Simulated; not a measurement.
# O2Br2Bi2, BLYP: a self-consistent calculation at fixed positions

Program: an electronic-structure code (development build), plane waves with its own PAW datasets. The cell is strained, with displaced atoms. It was generated, and needn't be a real material.

## Input

Lengths are in Å, energies in eV and positions fractional. Keys for the starting density, mixing and convergence are left out.

```yaml
crystal:
  lattice:
    - [3.946501, 0.00372, 0.021245]
    - [0.00372, 3.958078, -0.016723]
    - [0.043822, -0.034494, 8.218727]
  atoms:
    - { symbol: O, position: [0.001547, 0.984197, 0.00623] }
    - { symbol: O, position: [0.51133, 0.514807, 0.997888] }
    - { symbol: Br, position: [0.005361, 0.490268, 0.649888] }
    - { symbol: Br, position: [0.486109, 0.002986, 0.359366] }
    - { symbol: Bi, position: [0.015979, 0.492302, 0.144555] }
    - { symbol: Bi, position: [0.499744, 0.985467, 0.851887] }
kpoints:
  mp_grid: { grid: [5, 5, 3], shift: [0.0, 0.0, 0.0] }
magnetization:
  spin_polarized: false
scf:
  occupations: { method: fermi_dirac, width: 0.0416 }
  lower_state_search: "off"
hamiltonian:
  pseudopotentials: { kind: paw }
  xc: blyp
basis:
  ecutwfc: 420
```

## Result

- Free energy: -31580.1529 eV per cell, -5263.3588 eV per atom (its zero depends on the PAW datasets)
- Energy extrapolated to zero smearing: -31580.1529 eV per cell
- Valence electrons: 56
- k-points at the start of the run: 38
- Spin: not polarised

Electrons near each atom are the smooth valence density's integral over a sphere (radii in Å: O 0.95, Br 1.40, Bi 1.40). The spheres may overlap, only waves up to 11 Å⁻¹ are summed, and the values aren't ionic charges.

| Atom | Electrons |
|---|---|
| O 1 | 5.69 |
| O 2 | 5.69 |
| Br 3 | 6.07 |
| Br 4 | 6.06 |
| Bi 5 | 12.63 |
| Bi 6 | 12.61 |

Long-wave Fourier components of the smooth valence density, as its integral over the cell times exp(-iG·r), in electrons:

| h k l | d, Å | Re | Im |
|---|---|---|---|
| 0 0 1 | 8.218 | 20.1 | 0.23 |
| 0 0 2 | 4.109 | 2.68 | -0.23 |
| 0 1 0 | 3.958 | -0.02 | 1.06 |
| 1 0 0 | 3.946 | -0.03 | -1.19 |
| 0 1 -1 | 3.578 | 0.49 | -6.91 |
| 1 0 1 | 3.572 | -0.56 | -8.77 |
| 0 1 1 | 3.554 | -1.23 | 9.58 |
| 1 0 -1 | 3.543 | 1.18 | 8.78 |
| 0 1 -2 | 2.863 | 1.03 | -18.1 |
| 1 0 2 | 2.862 | -0.55 | -19.3 |
| 0 1 2 | 2.839 | -1.08 | 19.5 |
| 1 0 -2 | 2.831 | 0.60 | 20.1 |
| 1 1 0 | 2.797 | -10.9 | -0.85 |
| 1 -1 0 | 2.792 | -10.7 | 1.31 |

This state isn't known to be the ground state.
